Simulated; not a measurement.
# Si2Mg4, r2SCAN: a self-consistent calculation at fixed positions

Program: an electronic-structure code (development build), plane waves with its own PAW datasets. The cell is a slab in vacuum. It was generated, and needn't be a real material.

## Input

Lengths are in Å, energies in eV and positions fractional. Keys for the starting density, mixing and convergence are left out.

```yaml
crystal:
  lattice:
    - [4.499242, 0.0, 0.0]
    - [2.085016, -3.790011, 0.0]
    - [0.0, 0.0, 15.105151]
  atoms:
    - { symbol: Si, position: [0.823579, 0.839154, 0.161277] }
    - { symbol: Si, position: [0.544271, 0.509448, 0.360865] }
    - { symbol: Mg, position: [0.197645, 0.143597, 0.050667] }
    - { symbol: Mg, position: [0.893711, 0.70732, 0.30878] }
    - { symbol: Mg, position: [0.560864, 0.479976, 0.183157] }
    - { symbol: Mg, position: [0.198298, 0.140821, 0.421516] }
kpoints:
  mp_grid: { grid: [5, 5, 1], shift: [0.0, 0.0, 0.0] }
magnetization:
  spin_polarized: false
scf:
  occupations: { method: gaussian, width: 0.017 }
  lower_state_search: "off"
hamiltonian:
  pseudopotentials: { kind: paw }
  xc: r2scan
basis:
  ecutwfc: 500
```

## Result

- Free energy: -8980.7247 eV per cell, -1496.7874 eV per atom (its zero depends on the PAW datasets)
- Energy extrapolated to zero smearing: -8980.7247 eV per cell
- Valence electrons: 48
- k-points at the start of the run: 13
- Spin: not polarised

Electrons near each atom are the smooth valence density's integral over a sphere (radii in Å: Si 1.40, Mg 1.40). The spheres may overlap, only waves up to 11 Å⁻¹ are summed, and the values aren't ionic charges.

| Atom | Electrons |
|---|---|
| Si 1 | 3.40 |
| Si 2 | 3.42 |
| Mg 3 | 8.63 |
| Mg 4 | 9.33 |
| Mg 5 | 9.17 |
| Mg 6 | 8.88 |

Long-wave Fourier components of the smooth valence density, as its integral over the cell times exp(-iG·r), in electrons:

| h k l | d, Å | Re | Im |
|---|---|---|---|
| 0 0 1 | 15.105 | 0.69 | -32.1 |
| 0 0 2 | 7.553 | -2.69 | 1.82 |
| 0 0 3 | 5.035 | 3.25 | -10.8 |
| 1 0 0 | 3.942 | 2.75 | -4.39 |
| 1 0 1 | 3.814 | 0.02 | -0.78 |
| 1 0 -1 | 3.814 | -6.50 | -0.11 |
| 1 1 0 | 3.795 | -6.16 | -9.35 |
| 0 1 0 | 3.790 | -1.13 | -3.58 |
| 0 0 4 | 3.776 | -4.07 | 0.57 |
| 1 1 1 | 3.680 | 1.40 | 0.18 |
| 1 1 -1 | 3.680 | 5.16 | -3.30 |
| 0 1 1 | 3.676 | 2.31 | 2.86 |
| 0 1 -1 | 3.676 | -3.16 | -8.46 |
| 1 0 2 | 3.495 | 5.02 | -7.98 |

This state isn't known to be the ground state.
